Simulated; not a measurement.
# ScNa5O6, r2SCAN: a self-consistent calculation at fixed positions

Program: an electronic-structure code (development build), plane waves with its own PAW datasets. The cell is a known structure type with other elements put in, at an estimated volume. It was generated, and needn't be a real material.

## Input

Lengths are in Å, energies in eV and positions fractional. Keys for the starting density, mixing and convergence are left out.

```yaml
crystal:
  lattice:
    - [2.928788, 5.022396, 0.0]
    - [2.928788, -5.022396, 0.0]
    - [2.047856, 0.0, -5.411156]
  atoms:
    - { symbol: Sc, position: [0.0, 0.0, 0.0] }
    - { symbol: Na, position: [0.66445, 0.33555, 0.0] }
    - { symbol: Na, position: [0.33555, 0.66445, 0.0] }
    - { symbol: Na, position: [0.5, 0.5, 0.5] }
    - { symbol: Na, position: [0.83044, 0.16956, 0.5] }
    - { symbol: Na, position: [0.16956, 0.83044, 0.5] }
    - { symbol: O, position: [0.62552, 0.91712, 0.21598] }
    - { symbol: O, position: [0.08288, 0.37448, 0.78402] }
    - { symbol: O, position: [0.37448, 0.08288, 0.78402] }
    - { symbol: O, position: [0.91712, 0.62552, 0.21598] }
    - { symbol: O, position: [0.76669, 0.76669, 0.79764] }
    - { symbol: O, position: [0.23331, 0.23331, 0.20236] }
kpoints:
  mp_grid: { grid: [4, 4, 4], shift: [0.0, 0.0, 0.0] }
magnetization:
  spin_polarized: false
scf:
  occupations: { method: fermi_dirac, width: 0.1051 }
  lower_state_search: "off"
hamiltonian:
  pseudopotentials: { kind: paw }
  xc: r2scan
basis:
  ecutwfc: 500
```

## Result

- Free energy: -12997.1087 eV per cell, -1083.0924 eV per atom (its zero depends on the PAW datasets)
- Energy extrapolated to zero smearing: -12996.7793 eV per cell
- Valence electrons: 92
- k-points at the start of the run: 24
- Spin: not polarised

Electrons near each atom are the smooth valence density's integral over a sphere (radii in Å: Sc 1.40, Na 1.40, O 0.95). The spheres may overlap, only waves up to 11 Å⁻¹ are summed, and the values aren't ionic charges.

| Atom | Electrons |
|---|---|
| Sc 1 | 10.17 |
| Na 2 | 8.51 |
| Na 3 | 8.51 |
| Na 4 | 8.41 |
| Na 5 | 8.31 |
| Na 6 | 8.31 |
| O 7 | 5.52 |
| O 8 | 5.52 |
| O 9 | 5.52 |
| O 10 | 5.52 |
| O 11 | 5.51 |
| O 12 | 5.51 |

Long-wave Fourier components of the smooth valence density, as its integral over the cell times exp(-iG·r), in electrons:

| h k l | d, Å | Re | Im |
|---|---|---|---|
| 0 0 1 | 5.411 | 9.09 | 0.00 |
| 1 -1 0 | 5.022 | 6.02 | 0.00 |
| 0 1 0 | 4.810 | 3.15 | 0.00 |
| 1 0 0 | 4.810 | 3.15 | 0.00 |
| 0 1 1 | 4.323 | 3.67 | 0.00 |
| 1 0 1 | 4.323 | 3.67 | 0.00 |
| 1 -1 1 | 3.681 | 2.71 | 0.00 |
| 1 -1 -1 | 3.681 | 2.71 | 0.00 |
| 0 1 -1 | 3.143 | -1.80 | 0.00 |
| 1 0 -1 | 3.143 | -1.80 | 0.00 |
| 1 1 1 | 2.891 | -3.83 | 0.00 |
| 1 -2 0 | 2.857 | -1.74 | 0.00 |
| 2 -1 0 | 2.857 | -1.74 | 0.00 |
| 1 0 2 | 2.752 | -3.48 | 0.00 |

This state isn't known to be the ground state.
